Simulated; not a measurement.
# Cd2Cl2O2H2, RPBE: a self-consistent calculation at fixed positions

Program: an electronic-structure code (development build), plane waves with its own PAW datasets. The cell is strained, with displaced atoms. It was generated, and needn't be a real material.

## Input

Lengths are in Å, energies in eV and positions fractional. Keys for the starting density, mixing and convergence are left out.

```yaml
crystal:
  lattice:
    - [1.645315, 3.235685, 0.022542]
    - [-1.815045, 3.333679, 0.009212]
    - [0.037406, 0.051443, 10.014685]
  atoms:
    - { symbol: Cd, position: [0.340394, 0.327994, 0.995639] }
    - { symbol: Cd, position: [0.671085, 0.672066, 0.499443] }
    - { symbol: Cl, position: [0.349447, 0.317498, 0.33486] }
    - { symbol: Cl, position: [0.655647, 0.673909, 0.836871] }
    - { symbol: O, position: [0.992228, 0.024087, 0.097635] }
    - { symbol: O, position: [0.99087, 0.994319, 0.598497] }
    - { symbol: H, position: [0.996678, 0.011732, 0.004624] }
    - { symbol: H, position: [0.001113, 0.9884, 0.507293] }
kpoints:
  mp_grid: { grid: [6, 6, 2], shift: [0.0, 0.0, 0.0] }
magnetization:
  spin_polarized: false
scf:
  occupations: { method: fermi_dirac, width: 0.0506 }
  lower_state_search: "off"
hamiltonian:
  pseudopotentials: { kind: paw }
  xc: rpbe
basis:
  ecutwfc: 420
```

## Result

- Free energy: -19862.4310 eV per cell, -2482.8039 eV per atom (its zero depends on the PAW datasets)
- Energy extrapolated to zero smearing: -19862.4310 eV per cell
- Valence electrons: 68
- k-points at the start of the run: 40
- Spin: not polarised

Electrons near each atom are the smooth valence density's integral over a sphere (radii in Å: Cd 1.40, Cl 1.28, O 0.95, H 0.66). The spheres may overlap, only waves up to 11 Å⁻¹ are summed, and the values aren't ionic charges.

| Atom | Electrons |
|---|---|
| Cd 1 | 18.74 |
| Cd 2 | 18.72 |
| Cl 3 | 6.24 |
| Cl 4 | 6.25 |
| O 5 | 5.83 |
| O 6 | 5.85 |
| H 7 | 1.23 |
| H 8 | 1.28 |

Long-wave Fourier components of the smooth valence density, as its integral over the cell times exp(-iG·r), in electrons:

| h k l | d, Å | Re | Im |
|---|---|---|---|
| 0 0 1 | 10.014 | 0.08 | 0.45 |
| 0 0 2 | 5.007 | 33.7 | 0.25 |
| 0 0 3 | 3.338 | 0.05 | 1.19 |
| 1 1 0 | 3.281 | -8.04 | 0.45 |
| 0 1 0 | 3.129 | -5.94 | -0.61 |
| 1 1 1 | 3.127 | 5.52 | 19.3 |
| 1 1 -1 | 3.108 | -3.71 | 19.3 |
| 1 0 0 | 2.992 | -7.56 | 1.04 |
| 0 1 -1 | 2.989 | 5.34 | -20.9 |
| 0 1 1 | 2.985 | -5.60 | -21.4 |
| 1 0 1 | 2.876 | -5.06 | -19.8 |
| 1 0 -1 | 2.858 | 3.47 | -19.6 |
| 1 1 2 | 2.757 | -8.49 | -10.8 |
| 1 1 -2 | 2.731 | -7.44 | 11.5 |

This state isn't known to be the ground state.
